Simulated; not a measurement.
# Si2La2Ni2, a composed functional: a self-consistent calculation at fixed positions

Program: an electronic-structure code (development build), plane waves with its own PAW datasets. The cell is a known structure type with other elements put in, at an estimated volume. It was generated, and needn't be a real material.

## Input

Lengths are in Å, energies in eV and positions fractional. Keys for the starting density, mixing and convergence are left out.

```yaml
crystal:
  lattice:
    - [4.13269, 0.0, 0.0]
    - [0.0, 4.13269, 0.0]
    - [0.0, 0.0, 6.946373]
  atoms:
    - { symbol: Si, position: [0.25, 0.25, 0.175] }
    - { symbol: Si, position: [0.75, 0.75, 0.825] }
    - { symbol: La, position: [0.25, 0.25, 0.679] }
    - { symbol: La, position: [0.75, 0.75, 0.321] }
    - { symbol: Ni, position: [0.75, 0.25, 0.0] }
    - { symbol: Ni, position: [0.25, 0.75, 0.0] }
kpoints:
  mp_grid: { grid: [4, 4, 3], shift: [0.0, 0.0, 0.5] }
magnetization:
  spin_polarized: false
scf:
  occupations: { method: fermi_dirac }
  lower_state_search: "off"
hamiltonian:
  pseudopotentials: { kind: paw }
  xc: { exchange: b88, correlation: lda }
basis:
  ecutwfc: 420
```

## Result

- Free energy: -25744.6741 eV per cell, -4290.7790 eV per atom (its zero depends on the PAW datasets)
- Energy extrapolated to zero smearing: -25744.5762 eV per cell
- Valence electrons: 66
- k-points at the start of the run: 12
- Spin: not polarised

Electrons near each atom are the smooth valence density's integral over a sphere (radii in Å: Si 1.40, La 1.40, Ni 1.38). The spheres may overlap, only waves up to 11 Å⁻¹ are summed, and the values aren't ionic charges.

| Atom | Electrons |
|---|---|
| Si 1 | 3.58 |
| Si 2 | 3.58 |
| La 3 | 8.35 |
| La 4 | 8.35 |
| Ni 5 | 17.88 |
| Ni 6 | 17.88 |

Long-wave Fourier components of the smooth valence density, as the integral over the cell of the density times exp(-iG·r), in electrons:

| h k l | d, Å | Re | Im |
|---|---|---|---|
| 0 0 1 | 6.946 | 29.4 | 0.00 |
| 0 1 1 | 3.552 | 6.34 | 0.00 |
| 0 1 -1 | 3.552 | -6.34 | 0.00 |
| 1 0 1 | 3.552 | 6.34 | 0.00 |
| 1 0 -1 | 3.552 | -6.34 | 0.00 |
| 0 0 2 | 3.473 | 20.5 | 0.00 |
| 1 1 0 | 2.922 | 17.2 | 0.00 |
| 1 -1 0 | 2.922 | -17.2 | 0.00 |
| 1 1 1 | 2.694 | 28.1 | 0.00 |
| 1 1 -1 | 2.694 | 28.1 | 0.00 |
| 1 -1 1 | 2.694 | -28.1 | 0.00 |
| 1 -1 -1 | 2.694 | -28.1 | 0.00 |
| 0 1 2 | 2.659 | -6.09 | 0.00 |
| 0 1 -2 | 2.659 | 6.09 | 0.00 |

This state isn't known to be the ground state. Spin polarisation was switched off, and a magnetic state may lie much lower.
